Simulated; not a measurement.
# Yb2N2, r2SCAN +U: a self-consistent calculation at fixed positions

Program: an electronic-structure code (development build), plane waves with its own PAW datasets. The cell matches entry 9008771 of the Crystallography Open Database, at 1.006 times its volume per atom.

## Input

Lengths are in Å, energies in eV and positions fractional. Keys for the starting density, mixing and convergence are left out.

```yaml
crystal:
  lattice:
    - [0.0, 2.39724462, 2.39724462]
    - [4.79448923, 0.0, 4.79448923]
    - [2.39724462, 2.39724462, 0.0]
  atoms:
    - { symbol: Yb, position: [0.0, 0.0, 0.0], spin: 1.0 }
    - { symbol: Yb, position: [0.0, 0.5, 0.0], spin: 1.0 }
    - { symbol: "N", position: [0.5, 0.25, 0.5] }
    - { symbol: "N", position: [0.5, 0.75, 0.5] }
kpoints:
  mp_grid: { grid: [6, 3, 6], shift: [0.0, 0.0, 0.0] }
magnetization:
  spin_polarized: true
scf:
  occupations: { method: fermi_dirac }
hamiltonian:
  pseudopotentials: { kind: paw }
  xc: r2scan
  hubbard: { projectors: atomic, sites: [{ species: Yb, l: f, u_eff: 2.52 }] }
basis:
  ecutwfc: 500
```

## Result

- Free energy: -28387.2412 eV per cell, -7096.8103 eV per atom (its zero depends on the PAW datasets)
- Energy extrapolated to zero smearing: -28387.2331 eV per cell
- Valence electrons: 58
- k-points at the start of the run: 56 (the crystal's symmetry wasn't imposed)
- Spin: collinear
- Total spin moment of the cell: about 2.0 μB

Electrons near each atom are the smooth valence density's integral over a sphere (radii in Å: Yb 1.40, N 1.02). The spheres may overlap, only waves up to 11 Å⁻¹ are summed, and the values aren't ionic charges. The spin moments are the program's own, from other spheres that don't overlap.

| Atom | Electrons | Spin moment, μB |
|---|---|---|
| Yb 1 | 22.10 | 0.95 |
| Yb 2 | 22.10 | 0.95 |
| N 3 | 4.91 | 0.03 |
| N 4 | 4.91 | 0.03 |

Long-wave Fourier components of the smooth valence density, as its integral over the cell times exp(-iG·r), in electrons:

| h k l | d, Å | Re | Im |
|---|---|---|---|
| 0 0 1 | 2.768 | 24.4 | 0.00 |
| 1 0 0 | 2.768 | 24.4 | 0.00 |
| 1 2 1 | 2.768 | 24.4 | 0.00 |
| 0 2 0 | 2.768 | 24.4 | 0.00 |
| 1 0 1 | 2.397 | 33.5 | 0.00 |
| 0 2 1 | 2.397 | 33.5 | 0.00 |
| 1 2 0 | 2.397 | 33.5 | 0.00 |
| 1 0 -1 | 1.695 | 21.9 | 0.00 |
| 1 2 2 | 1.695 | 21.9 | 0.00 |
| 2 2 1 | 1.695 | 21.9 | 0.00 |
| 0 2 -1 | 1.695 | 21.8 | 0.00 |
| 1 -2 0 | 1.695 | 21.9 | 0.00 |
| 1 4 1 | 1.695 | 21.9 | 0.00 |
| 2 1 0 | 1.462 | -0.05 | 0.00 |

This state isn't known to be the ground state.
